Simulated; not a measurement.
# CoV2O6, PBE: a self-consistent calculation at fixed positions

Program: an electronic-structure code (development build), plane waves with its own PAW datasets. The cell is disordered. It was generated, and needn't be a real material.

## Input

Lengths are in Å, energies in eV and positions fractional. Keys for the starting density, mixing and convergence are left out.

```yaml
crystal:
  lattice:
    - [4.965845, -0.534067, -0.548712]
    - [-0.424899, 4.619695, 0.137639]
    - [0.021149, 1.105193, 4.732842]
  atoms:
    - { symbol: Co, position: [0.326377, 0.14472, 0.570332] }
    - { symbol: V, position: [0.20495, 0.450811, 0.968806] }
    - { symbol: V, position: [0.577226, 0.007194, 0.136835] }
    - { symbol: O, position: [0.936765, 0.302076, 0.377928] }
    - { symbol: O, position: [0.801176, 0.064672, 0.70654] }
    - { symbol: O, position: [0.711418, 0.524948, 0.738888] }
    - { symbol: O, position: [0.001241, 0.65, 0.501481] }
    - { symbol: O, position: [0.65723, 0.503813, 0.365016] }
    - { symbol: O, position: [0.846557, 0.678524, 0.048667] }
kpoints:
  mp_grid: { grid: [4, 4, 4], shift: [0.0, 0.5, 0.0] }
magnetization:
  spin_polarized: false
scf:
  occupations: { method: fermi_dirac }
  lower_state_search: "off"
hamiltonian:
  pseudopotentials: { kind: paw }
  xc: pbe
basis:
  ecutwfc: 420
```

## Result

- Free energy: -14329.8770 eV per cell, -1592.2086 eV per atom (its zero depends on the PAW datasets)
- Energy extrapolated to zero smearing: -14329.6605 eV per cell
- Valence electrons: 79
- k-points at the start of the run: 32
- Spin: not polarised

Electrons near each atom are the smooth valence density's integral over a sphere (radii in Å: Co 1.39, V 1.40, O 0.95). The spheres may overlap, only waves up to 11 Å⁻¹ are summed, and the values aren't ionic charges.

| Atom | Electrons |
|---|---|
| Co 1 | 16.10 |
| V 2 | 11.53 |
| V 3 | 11.55 |
| O 4 | 5.41 |
| O 5 | 5.33 |
| O 6 | 5.33 |
| O 7 | 5.35 |
| O 8 | 5.42 |
| O 9 | 5.37 |

Long-wave Fourier components of the smooth valence density, as its integral over the cell times exp(-iG·r), in electrons:

| h k l | d, Å | Re | Im |
|---|---|---|---|
| 1 0 0 | 4.908 | -2.63 | 2.38 |
| 0 0 1 | 4.685 | -5.50 | 1.74 |
| 0 1 0 | 4.419 | -2.84 | -12.1 |
| 0 1 1 | 3.677 | -1.81 | 10.2 |
| 1 -1 0 | 3.612 | -1.82 | -7.21 |
| 1 0 -1 | 3.532 | -7.49 | 0.89 |
| 1 -1 -1 | 3.289 | -8.93 | 11.4 |
| 1 0 1 | 3.262 | 5.20 | 5.49 |
| 1 1 0 | 3.032 | -25.0 | 4.09 |
| 0 1 -1 | 2.892 | -9.04 | 9.54 |
| 1 1 1 | 2.687 | -3.17 | 13.8 |
| 1 -1 1 | 2.566 | -0.27 | 25.3 |
| 2 0 0 | 2.454 | -11.0 | 2.70 |
| 1 1 -1 | 2.423 | -0.05 | 10.2 |

This state isn't known to be the ground state.
